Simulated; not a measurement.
# Si4Sn4, PBE: a self-consistent calculation at fixed positions

Program: an electronic-structure code (development build), plane waves with its own PAW datasets. The cell is a known structure type with other elements put in, then strained and with its atoms displaced. It was generated, and needn't be a real material.

## Input

Lengths are in Å, energies in eV and positions fractional. Keys for the starting density, mixing and convergence are left out.

```yaml
crystal:
  lattice:
    - [8.141327, 0.130458, 0.173027]
    - [0.064175, 4.058428, 0.084961]
    - [0.125714, 0.125485, 5.99789]
  atoms:
    - { symbol: Si, position: [0.037897, 0.247554, 0.62081] }
    - { symbol: Si, position: [0.460096, 0.749415, 0.129602] }
    - { symbol: Si, position: [0.531304, 0.262794, 0.877078] }
    - { symbol: Si, position: [0.965149, 0.742903, 0.360208] }
    - { symbol: Sn, position: [0.177997, 0.24448, 0.111649] }
    - { symbol: Sn, position: [0.312985, 0.754913, 0.624437] }
    - { symbol: Sn, position: [0.678481, 0.270319, 0.376946] }
    - { symbol: Sn, position: [0.825734, 0.756959, 0.876735] }
kpoints:
  mp_grid: { grid: [3, 5, 3], shift: [0.5, 0.5, 0.0] }
magnetization:
  spin_polarized: false
scf:
  occupations: { method: fermi_dirac }
  lower_state_search: "off"
hamiltonian:
  pseudopotentials: { kind: paw }
  xc: pbe
basis:
  ecutwfc: 420
```

## Result

- Free energy: -26636.8382 eV per cell, -3329.6048 eV per atom (its zero depends on the PAW datasets)
- Energy extrapolated to zero smearing: -26636.7490 eV per cell
- Valence electrons: 72
- k-points at the start of the run: 23
- Spin: not polarised

Electrons near each atom are the smooth valence density's integral over a sphere (radii in Å: Si 1.40, Sn 1.40). The spheres may overlap, only waves up to 11 Å⁻¹ are summed, and the values aren't ionic charges.

| Atom | Electrons |
|---|---|
| Si 1 | 3.06 |
| Si 2 | 3.06 |
| Si 3 | 3.05 |
| Si 4 | 3.04 |
| Sn 5 | 12.07 |
| Sn 6 | 12.06 |
| Sn 7 | 12.04 |
| Sn 8 | 12.05 |

Long-wave Fourier components of the smooth valence density, as its integral over the cell times exp(-iG·r), in electrons:

| h k l | d, Å | Re | Im |
|---|---|---|---|
| 1 0 0 | 8.133 | 0.95 | -0.66 |
| 0 0 1 | 5.990 | 0.75 | 0.39 |
| 1 0 1 | 4.921 | 8.00 | 0.17 |
| 1 0 -1 | 4.731 | 6.27 | -1.06 |
| 2 0 0 | 4.066 | -18.3 | -0.31 |
| 0 1 0 | 4.054 | -0.41 | 0.08 |
| 1 1 0 | 3.674 | 1.08 | -0.69 |
| 1 -1 0 | 3.585 | 0.57 | -1.93 |
| 2 0 1 | 3.431 | -16.7 | -0.22 |
| 0 1 1 | 3.423 | -19.4 | 0.71 |
| 2 0 -1 | 3.302 | 17.5 | 1.17 |
| 0 1 -1 | 3.296 | 21.2 | -1.38 |
| 1 1 1 | 3.212 | -22.7 | 0.28 |
| 1 -1 -1 | 3.101 | 21.8 | 1.16 |

This state isn't known to be the ground state.
